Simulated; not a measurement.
# O5AgBiBa2, PBE: a self-consistent calculation at fixed positions

Program: an electronic-structure code (development build), plane waves with its own PAW datasets. The cell is a known structure type with other elements put in, then strained and with its atoms displaced. It was generated, and needn't be a real material.

## Input

Lengths are in Å, energies in eV and positions fractional. Keys for the starting density, mixing and convergence are left out.

```yaml
crystal:
  lattice:
    - [3.959774, -0.098345, -0.115871]
    - [-0.098345, 3.942475, 0.008283]
    - [-0.287119, 0.020524, 9.845396]
  atoms:
    - { symbol: O, position: [0.473999, 0.491748, 0.989339], spin: 0.1111 }
    - { symbol: Ag, position: [0.024601, 0.014533, 0.509168], spin: 0.1111 }
    - { symbol: O, position: [0.512955, 0.979887, 0.501403], spin: 0.1111 }
    - { symbol: O, position: [0.990562, 0.489041, 0.507521], spin: 0.1111 }
    - { symbol: Bi, position: [0.983324, 0.01065, 0.008178], spin: 0.1111 }
    - { symbol: O, position: [0.97327, 0.996787, 0.304509], spin: 0.1111 }
    - { symbol: O, position: [0.983979, 0.005223, 0.71003], spin: 0.1111 }
    - { symbol: Ba, position: [0.519067, 0.479598, 0.302623], spin: 0.1111 }
    - { symbol: Ba, position: [0.497334, 0.500654, 0.690488], spin: 0.1111 }
kpoints:
  mp_grid: { grid: [5, 5, 2], shift: [0.5, 0.5, 0.5] }
magnetization:
  spin_polarized: true
scf:
  occupations: { method: fermi_dirac, width: 0.0576 }
hamiltonian:
  pseudopotentials: { kind: paw }
  xc: pbe
basis:
  ecutwfc: 420
total_charge: -1.0
```

## Result

- Free energy: -34710.7326 eV per cell, -3856.7481 eV per atom (its zero depends on the PAW datasets)
- Energy extrapolated to zero smearing: -34710.7098 eV per cell
- Valence electrons: 85
- k-points at the start of the run: 25
- Spin: collinear, with every site's spin moment under 0.01 μB

Electrons near each atom are the smooth valence density's integral over a sphere (radii in Å: O 0.95, Ag 1.40, Bi 1.40, Ba 1.40). The spheres may overlap, only waves up to 11 Å⁻¹ are summed, and the values aren't ionic charges.

| Atom | Electrons |
|---|---|
| O 1 | 5.43 |
| Ag 2 | 19.16 |
| O 3 | 5.74 |
| O 4 | 5.76 |
| Bi 5 | 12.60 |
| O 6 | 5.62 |
| O 7 | 5.62 |
| Ba 8 | 7.47 |
| Ba 9 | 7.50 |

Long-wave Fourier components of the smooth valence density, as its integral over the cell times exp(-iG·r), in electrons:

| h k l | d, Å | Re | Im |
|---|---|---|---|
| 0 0 1 | 9.833 | -19.7 | 1.11 |
| 0 0 2 | 4.916 | 24.6 | -2.46 |
| 1 0 0 | 3.951 | 19.2 | 0.59 |
| 0 1 0 | 3.939 | 19.3 | -2.67 |
| 1 0 -1 | 3.742 | -10.2 | 0.70 |
| 0 1 1 | 3.659 | -9.51 | 0.23 |
| 0 1 -1 | 3.654 | -8.99 | 0.36 |
| 1 0 1 | 3.594 | -8.02 | 1.43 |
| 0 0 3 | 3.278 | 5.04 | 2.12 |
| 1 0 -2 | 3.171 | 15.0 | -0.20 |
| 0 1 2 | 3.077 | 13.8 | -2.79 |
| 0 1 -2 | 3.071 | 13.8 | 0.34 |
| 1 0 2 | 2.996 | 12.7 | -4.70 |
| 1 -1 0 | 2.861 | 29.9 | 2.45 |

This state isn't known to be the ground state.
